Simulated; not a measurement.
# Zn8Ga4, PBEsol with spin-orbit coupling: a self-consistent calculation at fixed positions

Program: an electronic-structure code (development build), plane waves with its own PAW datasets. The cell is a known structure type with other elements put in, then strained and with its atoms displaced. It was generated, and needn't be a real material.

## Input

Lengths are in Å, energies in eV and positions fractional. Keys for the starting density, mixing and convergence are left out.

```yaml
crystal:
  lattice:
    - [5.651861, 0.018717, 0.031381]
    - [0.013846, 4.150214, -0.029142]
    - [0.044565, -0.055945, 7.882705]
  atoms:
    - { symbol: Zn, position: [0.1605, 0.237961, 0.063808] }
    - { symbol: Zn, position: [0.335046, 0.750689, 0.557375] }
    - { symbol: Zn, position: [0.669354, 0.240882, 0.436607] }
    - { symbol: Zn, position: [0.826991, 0.735068, 0.92665] }
    - { symbol: Zn, position: [0.040107, 0.242597, 0.716281] }
    - { symbol: Zn, position: [0.455203, 0.752557, 0.204905] }
    - { symbol: Zn, position: [0.544231, 0.259922, 0.789367] }
    - { symbol: Zn, position: [0.952972, 0.744442, 0.287861] }
    - { symbol: Ga, position: [0.206028, 0.257811, 0.388476] }
    - { symbol: Ga, position: [0.296366, 0.743983, 0.90231] }
    - { symbol: Ga, position: [0.708895, 0.247896, 0.104288] }
    - { symbol: Ga, position: [0.794274, 0.74797, 0.607521] }
kpoints:
  mp_grid: { grid: [3, 4, 3], shift: [0.5, 0.0, 0.0] }
magnetization:
  noncollinear: true
  spin_orbit: true
scf:
  occupations: { method: fermi_dirac, width: 0.0165 }
hamiltonian:
  pseudopotentials: { kind: paw_fr }
  xc: pbesol
basis:
  ecutwfc: 420
```

## Result

- Free energy: -41219.3789 eV per cell, -3434.9482 eV per atom (its zero depends on the PAW datasets)
- Energy extrapolated to zero smearing: -41219.3767 eV per cell
- Valence electrons: 148
- k-points at the start of the run: 19
- Spin: spinor wavefunctions, with every site's spin moment under 0.01 μB

Electrons near each atom are the smooth valence density's integral over a sphere (radii in Å: Zn 1.40, Ga 1.40). The spheres may overlap, only waves up to 11 Å⁻¹ are summed, and the values aren't ionic charges.

| Atom | Electrons |
|---|---|
| Zn 1 | 11.39 |
| Zn 2 | 11.29 |
| Zn 3 | 11.33 |
| Zn 4 | 11.36 |
| Zn 5 | 11.22 |
| Zn 6 | 11.29 |
| Zn 7 | 11.27 |
| Zn 8 | 11.24 |
| Ga 9 | 12.17 |
| Ga 10 | 12.17 |
| Ga 11 | 12.18 |
| Ga 12 | 12.20 |

Long-wave Fourier components of the smooth valence density, as its integral over the cell times exp(-iG·r), in electrons:

| h k l | d, Å | Re | Im |
|---|---|---|---|
| 0 0 1 | 7.882 | 1.22 | -0.25 |
| 1 0 0 | 5.652 | 0.12 | 1.07 |
| 1 0 1 | 4.618 | -2.06 | -0.49 |
| 1 0 -1 | 4.569 | 1.46 | -0.47 |
| 0 1 0 | 4.150 | -0.82 | 0.03 |
| 0 0 2 | 3.941 | 2.74 | 0.97 |
| 0 1 -1 | 3.694 | 2.69 | 0.65 |
| 0 1 1 | 3.651 | -3.69 | -1.11 |
| 1 1 0 | 3.356 | 0.32 | -1.71 |
| 1 -1 0 | 3.334 | -0.08 | 0.75 |
| 1 0 2 | 3.250 | 6.81 | -0.92 |
| 1 0 -2 | 3.216 | -10.4 | -1.81 |
| 1 1 -1 | 3.093 | 3.41 | -3.12 |
| 1 -1 1 | 3.091 | -1.57 | 1.72 |

This state isn't known to be the ground state.
